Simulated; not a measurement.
# CeP, PBE: a self-consistent calculation at fixed positions

Program: an electronic-structure code (development build), plane waves with its own PAW datasets. The cell is a known structure type with other elements put in, then strained and with its atoms displaced. It was generated, and needn't be a real material.

## Input

Lengths are in Å, energies in eV and positions fractional. Keys for the starting density, mixing and convergence are left out.

```yaml
crystal:
  lattice:
    - [-5.9e-05, 2.896567, 2.896562]
    - [2.896641, -9.4e-05, 2.896597]
    - [2.896654, 2.896613, -0.000106]
  atoms:
    - { symbol: Ce, position: [0.929741, 0.163234, 0.936433] }
    - { symbol: P, position: [0.411458, 0.519017, 0.538533] }
kpoints:
  mp_grid: { grid: [5, 5, 5], shift: [0.0, 0.0, 0.0] }
magnetization:
  spin_polarized: false
scf:
  occupations: { method: fermi_dirac }
  lower_state_search: "off"
hamiltonian:
  pseudopotentials: { kind: paw }
  xc: pbe
basis:
  ecutwfc: 420
```

## Result

- Free energy: -7333.4770 eV per cell, -3666.7385 eV per atom (its zero depends on the PAW datasets)
- Energy extrapolated to zero smearing: -7333.3811 eV per cell
- Valence electrons: 17
- k-points at the start of the run: 63
- Spin: not polarised

Electrons near each atom are the smooth valence density's integral over a sphere (radii in Å: Ce 1.40, P 1.39). The spheres may overlap, only waves up to 11 Å⁻¹ are summed, and the values aren't ionic charges.

| Atom | Electrons |
|---|---|
| Ce 1 | 9.47 |
| P 2 | 4.78 |

Long-wave Fourier components of the smooth valence density, as the integral over the cell of the density times exp(-iG·r), in electrons:

| h k l | d, Å | Re | Im |
|---|---|---|---|
| 0 0 1 | 3.345 | 2.75 | 2.71 |
| 0 1 0 | 3.345 | 0.49 | -4.41 |
| 1 0 0 | 3.345 | 2.95 | 1.08 |
| 1 1 1 | 3.345 | 3.06 | -1.47 |
| 0 1 1 | 2.897 | 5.08 | -3.11 |
| 1 0 1 | 2.897 | 4.49 | 3.69 |
| 1 1 0 | 2.897 | 5.05 | -1.57 |
| 0 1 -1 | 2.048 | 0.59 | -1.58 |
| 1 0 -1 | 2.048 | 1.88 | 0.33 |
| 1 -1 0 | 2.048 | 0.49 | 1.91 |
| 1 1 2 | 2.048 | 2.03 | 0.34 |
| 1 2 1 | 2.048 | 0.94 | -1.51 |
| 2 1 1 | 2.048 | 1.82 | 0.65 |
| 1 1 -1 | 1.747 | 0.44 | -0.55 |

This state isn't known to be the ground state. Spin polarisation was switched off, and a magnetic state may lie much lower.
